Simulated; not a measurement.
# TiCs, PBE +U with spin-orbit coupling: a self-consistent calculation at fixed positions

Program: an electronic-structure code (development build), plane waves with its own PAW datasets. The cell is a known structure type with other elements put in, at an estimated volume. It was generated, and needn't be a real material.

## Input

Lengths are in Å, energies in eV and positions fractional. Keys for the starting density, mixing and convergence are left out.

```yaml
crystal:
  lattice:
    - [3.931037, 0.0, 0.0]
    - [0.0, 3.931037, 0.0]
    - [0.0, 0.0, 3.931037]
  atoms:
    - { symbol: Ti, position: [0.5, 0.5, 0.5], spin: 1, spin_axis: [0.0, 0.0, 1.0] }
    - { symbol: Cs, position: [0.0, 0.0, 0.0] }
kpoints:
  mp_grid: { grid: [5, 5, 5], shift: [0.0, 0.0, 0.0] }
magnetization:
  noncollinear: true
  spin_orbit: true
scf:
  occupations: { method: gaussian, width: 0.0367 }
hamiltonian:
  pseudopotentials: { kind: paw_fr }
  xc: pbe
  hubbard:
    projectors: all-electron-ortho-atomic
    sites: [{ species: Ti, l: d, u_eff: 2.01 }]
basis:
  ecutwfc: 420
```

## Result

- Free energy: -8169.9100 eV per cell, -4084.9550 eV per atom (its zero depends on the PAW datasets)
- Energy extrapolated to zero smearing: -8169.9095 eV per cell
- Valence electrons: 21
- k-points at the start of the run: 125 (the crystal's symmetry wasn't imposed)
- Spin: spinor wavefunctions
- Total spin moment of the cell: about (0.0, 0.0, 3.0) μB

Electrons near each atom are the smooth valence density's integral over a sphere (radii in Å: Ti 1.40, Cs 1.40). The spheres may overlap, only waves up to 11 Å⁻¹ are summed, and the values aren't ionic charges. The spin moments are the program's own, under a smooth weight round each atom that overlaps its neighbours', so an atom can show some of a neighbour's spin and they needn't add up to the total.

| Atom | Electrons | Spin moment (x, y, z), μB |
|---|---|---|
| Ti 1 | 10.65 | 0.00, 0.00, 1.79 |
| Cs 2 | 6.77 | 0.00, 0.00, 0.09 |

Eigenvalues of the Hubbard occupation matrices (spin and orbital together):

- Ti 1 3d: 0.02 0.02 0.03 0.03 0.03 0.05 0.07 0.81 0.85 0.95

Long-wave Fourier components of the smooth valence density, as its integral over the cell times exp(-iG·r), in electrons:

| h k l | d, Å | Re | Im |
|---|---|---|---|
| 0 0 1 | 3.931 | -4.21 | 0.00 |
| 0 1 0 | 3.931 | -4.22 | 0.00 |
| 1 0 0 | 3.931 | -4.22 | 0.00 |
| 0 1 1 | 2.780 | 9.36 | 0.00 |
| 0 1 -1 | 2.780 | 9.36 | 0.00 |
| 1 0 1 | 2.780 | 9.36 | 0.00 |
| 1 0 -1 | 2.780 | 9.36 | 0.00 |
| 1 1 0 | 2.780 | 9.40 | 0.00 |
| 1 -1 0 | 2.780 | 9.29 | 0.00 |
| 1 1 1 | 2.270 | -4.30 | 0.00 |
| 1 1 -1 | 2.270 | -4.30 | 0.00 |
| 1 -1 1 | 2.270 | -4.41 | 0.00 |
| 1 -1 -1 | 2.270 | -4.41 | 0.00 |
| 0 0 2 | 1.966 | 5.37 | 0.00 |

A later search on this cell and these settings reached a state 2.8 meV per atom lower, so the state above isn't the ground state.
